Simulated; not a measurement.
# S8Cu4Cd2Ge2, r2SCAN +U: a self-consistent calculation at fixed positions

Program: an electronic-structure code (development build), plane waves with its own PAW datasets. The cell matches entry 2107119 of the Crystallography Open Database, at 1.025 times its volume per atom.

## Input

Lengths are in Å, energies in eV and positions fractional. Keys for the starting density, mixing and convergence are left out.

```yaml
crystal:
  lattice:
    - [7.755947, 0.0, 0.0]
    - [0.0, 6.609495, 0.0]
    - [0.0, 0.0, 6.351367]
  atoms:
    - { symbol: S, position: [0.226, 0.344, 0.359] }
    - { symbol: S, position: [0.274, 0.656, 0.859] }
    - { symbol: S, position: [0.774, 0.344, 0.359] }
    - { symbol: S, position: [0.726, 0.656, 0.859] }
    - { symbol: S, position: [0.0, 0.199, 0.838] }
    - { symbol: S, position: [0.5, 0.801, 0.338] }
    - { symbol: Cu, position: [0.252, 0.324, 0.0] }
    - { symbol: Cu, position: [0.248, 0.676, 0.5] }
    - { symbol: Cu, position: [0.748, 0.324, 0.0] }
    - { symbol: Cu, position: [0.752, 0.676, 0.5] }
    - { symbol: S, position: [0.0, 0.851, 0.394] }
    - { symbol: S, position: [0.5, 0.149, 0.894] }
    - { symbol: Cd, position: [0.0, 0.848, 0.995] }
    - { symbol: Cd, position: [0.5, 0.152, 0.495] }
    - { symbol: Ge, position: [0.0, 0.179, 0.49] }
    - { symbol: Ge, position: [0.5, 0.821, 0.99] }
kpoints:
  mp_grid: { grid: [3, 3, 3], shift: [0.5, 0.0, 0.0] }
magnetization:
  spin_polarized: false
scf:
  occupations: { method: gaussian, width: 0.0175 }
  lower_state_search: "off"
hamiltonian:
  pseudopotentials: { kind: paw }
  xc: r2scan
  hubbard:
    projectors: all-electron-ortho-atomic
    sites: [{ species: Cu, l: d, u: 3.09, j: 0.96 }]
basis:
  ecutwfc: 500
```

## Result

- Free energy: -58921.1466 eV per cell, -3682.5717 eV per atom (its zero depends on the PAW datasets)
- Energy extrapolated to zero smearing: -58921.1466 eV per cell
- Valence electrons: 192
- k-points at the start of the run: 8
- Spin: not polarised

Electrons near each atom are the smooth valence density's integral over a sphere (radii in Å: S 1.32, Cu 1.40, Cd 1.40, Ge 1.40). The spheres may overlap, only waves up to 11 Å⁻¹ are summed, and the values aren't ionic charges.

| Atom | Electrons |
|---|---|
| S 1 | 5.45 |
| S 2 | 5.45 |
| S 3 | 5.45 |
| S 4 | 5.45 |
| S 5 | 5.49 |
| S 6 | 5.49 |
| Cu 7 | 18.65 |
| Cu 8 | 18.65 |
| Cu 9 | 18.65 |
| Cu 10 | 18.65 |
| S 11 | 5.46 |
| S 12 | 5.46 |
| Cd 13 | 18.67 |
| Cd 14 | 18.67 |
| Ge 15 | 13.34 |
| Ge 16 | 13.34 |

Eigenvalues of the Hubbard occupation matrices (for one spin):

- Cu 7 3d: 0.98 0.98 0.98 0.99 0.99
- Cu 8 3d: 0.98 0.98 0.98 0.99 0.99
- Cu 9 3d: 0.98 0.98 0.98 0.99 0.99
- Cu 10 3d: 0.98 0.98 0.98 0.99 0.99

Long-wave Fourier components of the smooth valence density, as its integral over the cell times exp(-iG·r), in electrons:

| h k l | d, Å | Re | Im |
|---|---|---|---|
| 0 1 0 | 6.609 | -2.28 | 0.00 |
| 1 1 0 | 5.031 | 0.00 | 3.61 |
| 1 -1 0 | 5.031 | 0.00 | -3.61 |
| 1 0 1 | 4.914 | 5.41 | -0.42 |
| 1 0 -1 | 4.914 | 5.41 | 0.42 |
| 0 1 1 | 4.580 | -1.96 | -13.1 |
| 0 1 -1 | 4.580 | 1.96 | -13.1 |
| 1 1 1 | 3.943 | 7.50 | 0.27 |
| 1 1 -1 | 3.943 | 7.50 | -0.27 |
| 1 -1 1 | 3.943 | 7.50 | 0.27 |
| 1 -1 -1 | 3.943 | 7.50 | -0.27 |
| 2 0 0 | 3.878 | -11.2 | 0.00 |
| 2 1 0 | 3.345 | 64.9 | 0.00 |
| 2 -1 0 | 3.345 | 64.9 | 0.00 |

This state isn't known to be the ground state.
